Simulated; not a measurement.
# NaO2Rh, HSE06: a self-consistent calculation at fixed positions

Program: an electronic-structure code (development build), plane waves with its own PAW datasets. The cell is strained, with displaced atoms. It was generated, and needn't be a real material.

## Input

Lengths are in Å, energies in eV and positions fractional. Keys for the starting density, mixing and convergence are left out.

```yaml
crystal:
  lattice:
    - [3.099706, -0.062189, 0.037396]
    - [-1.603711, 2.703373, -0.101316]
    - [0.098401, -1.940945, 5.185085]
  atoms:
    - { symbol: Na, position: [0.080613, 0.048298, 0.014233], spin: 0.0 }
    - { symbol: O, position: [0.244354, 0.481115, 0.700027], spin: 0.0 }
    - { symbol: O, position: [0.753689, 0.492411, 0.291115], spin: 0.0 }
    - { symbol: Rh, position: [0.529653, 0.000972, 0.493549], spin: 1.0 }
kpoints:
  mp_grid: { grid: [4, 4, 2], shift: [0, 0, 0] }
magnetization:
  spin_polarized: true
scf:
  occupations: { method: fermi_dirac }
hamiltonian:
  pseudopotentials: { kind: paw }
  xc: hse06
basis:
  ecutwfc: 420
```

## Result

The hybrid ran on the mesh above. Its free energy and density were then corrected to a 7×7×4 mesh, by adding the change that a PBE run showed between the two meshes.

- Free energy: -9025.5318 eV per cell, -2256.3830 eV per atom (its zero depends on the PAW datasets)
- Valence electrons: 38
- k-points at the start of the run: 20
- Spin: collinear, with every site's spin moment under 0.01 μB

Electrons near each atom are the smooth valence density's integral over a sphere (radii in Å: Na 1.40, O 0.95, Rh 1.40). The spheres may overlap, only waves up to 11 Å⁻¹ are summed, and the values aren't ionic charges.

| Atom | Electrons |
|---|---|
| Na 1 | 8.63 |
| O 2 | 5.71 |
| O 3 | 5.74 |
| Rh 4 | 16.61 |

Long-wave Fourier components of the smooth valence density, as the integral over the cell of the density times exp(-iG·r), in electrons:

| h k l | d, Å | Re | Im |
|---|---|---|---|
| 0 0 1 | 5.122 | -9.39 | -1.37 |
| 1 -1 0 | 2.660 | -3.18 | 0.42 |
| 0 1 -1 | 2.655 | -1.29 | -0.81 |
| 1 -1 1 | 2.611 | 7.49 | -2.74 |
| 1 0 0 | 2.591 | -3.45 | -1.33 |
| 0 0 2 | 2.561 | 8.47 | -0.73 |
| 1 0 -1 | 2.500 | 6.78 | -4.36 |
| 0 1 0 | 2.473 | 6.99 | -2.53 |
| 0 1 -2 | 2.256 | 19.7 | -1.24 |
| 1 -1 -1 | 2.171 | 19.3 | -2.96 |
| 1 0 1 | 2.161 | 18.4 | -4.02 |
| 1 -1 2 | 2.092 | 1.32 | -1.40 |
| 1 0 -2 | 2.011 | 1.63 | -0.09 |
| 0 1 1 | 1.956 | 0.13 | -2.03 |

This state isn't known to be the ground state.
